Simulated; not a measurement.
# SbMgCuCa4Se4, r2SCAN: a self-consistent calculation at fixed positions

Program: an electronic-structure code (development build), plane waves with its own PAW datasets. The cell is a stack of two films. It was generated, and needn't be a real material.

## Input

Lengths are in Å, energies in eV and positions fractional. Keys for the starting density, mixing and convergence are left out.

```yaml
crystal:
  lattice:
    - [4.363147, 0.015367, 0.015391]
    - [2.194882, 3.79565, 0.030595]
    - [0.064038, 0.110021, 17.959307]
  atoms:
    - { symbol: Sb, position: [0.400519, 0.946138, 0.054865] }
    - { symbol: Mg, position: [0.05456, 0.614343, 0.157844] }
    - { symbol: Cu, position: [0.720165, 0.200871, 0.098574] }
    - { symbol: Ca, position: [0.261622, 0.283493, 0.360328] }
    - { symbol: Ca, position: [0.561021, 0.649152, 0.548432] }
    - { symbol: Ca, position: [0.90389, 0.010732, 0.747079] }
    - { symbol: Ca, position: [0.252587, 0.26621, 0.93622] }
    - { symbol: Se, position: [0.55969, 0.602648, 0.270284] }
    - { symbol: Se, position: [0.93452, 0.986107, 0.458926] }
    - { symbol: Se, position: [0.284211, 0.263929, 0.646752] }
    - { symbol: Se, position: [0.597211, 0.649375, 0.83442] }
kpoints:
  mp_grid: { grid: [5, 5, 1], shift: [0.0, 0.5, 0.0] }
magnetization:
  spin_polarized: true
scf:
  occupations: { method: methfessel_paxton, width: 0.0177 }
hamiltonian:
  pseudopotentials: { kind: paw }
  xc: r2scan
basis:
  ecutwfc: 500
```

## Result

- Free energy: -44271.5503 eV per cell, -4024.6864 eV per atom (its zero depends on the PAW datasets)
- Energy extrapolated to zero smearing: -44271.5503 eV per cell
- Valence electrons: 148
- k-points at the start of the run: 13
- Spin: collinear, with every site's spin moment under 0.01 μB

Electrons near each atom are the smooth valence density's integral over a sphere (radii in Å: Sb 1.40, Mg 1.40, Cu 1.40, Ca 1.40, Se 1.40). The spheres may overlap, only waves up to 11 Å⁻¹ are summed, and the values aren't ionic charges.

| Atom | Electrons |
|---|---|
| Sb 1 | 13.46 |
| Mg 2 | 8.79 |
| Cu 3 | 18.66 |
| Ca 4 | 8.35 |
| Ca 5 | 8.35 |
| Ca 6 | 8.34 |
| Ca 7 | 8.57 |
| Se 8 | 15.05 |
| Se 9 | 15.14 |
| Se 10 | 15.11 |
| Se 11 | 15.13 |

Long-wave Fourier components of the smooth valence density, as its integral over the cell times exp(-iG·r), in electrons:

| h k l | d, Å | Re | Im |
|---|---|---|---|
| 0 0 1 | 17.958 | 8.94 | -8.67 |
| 0 0 2 | 8.979 | 2.93 | -15.0 |
| 0 0 3 | 5.986 | -7.40 | -18.6 |
| 0 0 4 | 4.489 | -13.6 | -16.9 |
| 1 1 0 | 3.792 | 4.44 | -8.32 |
| 0 1 0 | 3.788 | 3.78 | -8.54 |
| 1 0 0 | 3.769 | -18.7 | 4.40 |
| 1 1 1 | 3.720 | 1.41 | -18.9 |
| 0 1 1 | 3.715 | 2.17 | 1.65 |
| 1 1 -1 | 3.701 | -9.66 | 7.36 |
| 0 1 -1 | 3.697 | -1.88 | -6.81 |
| 1 0 1 | 3.689 | -6.43 | 6.82 |
| 1 0 -1 | 3.689 | -21.0 | 6.69 |
| 0 0 5 | 3.592 | -20.6 | -23.5 |

This state isn't known to be the ground state.
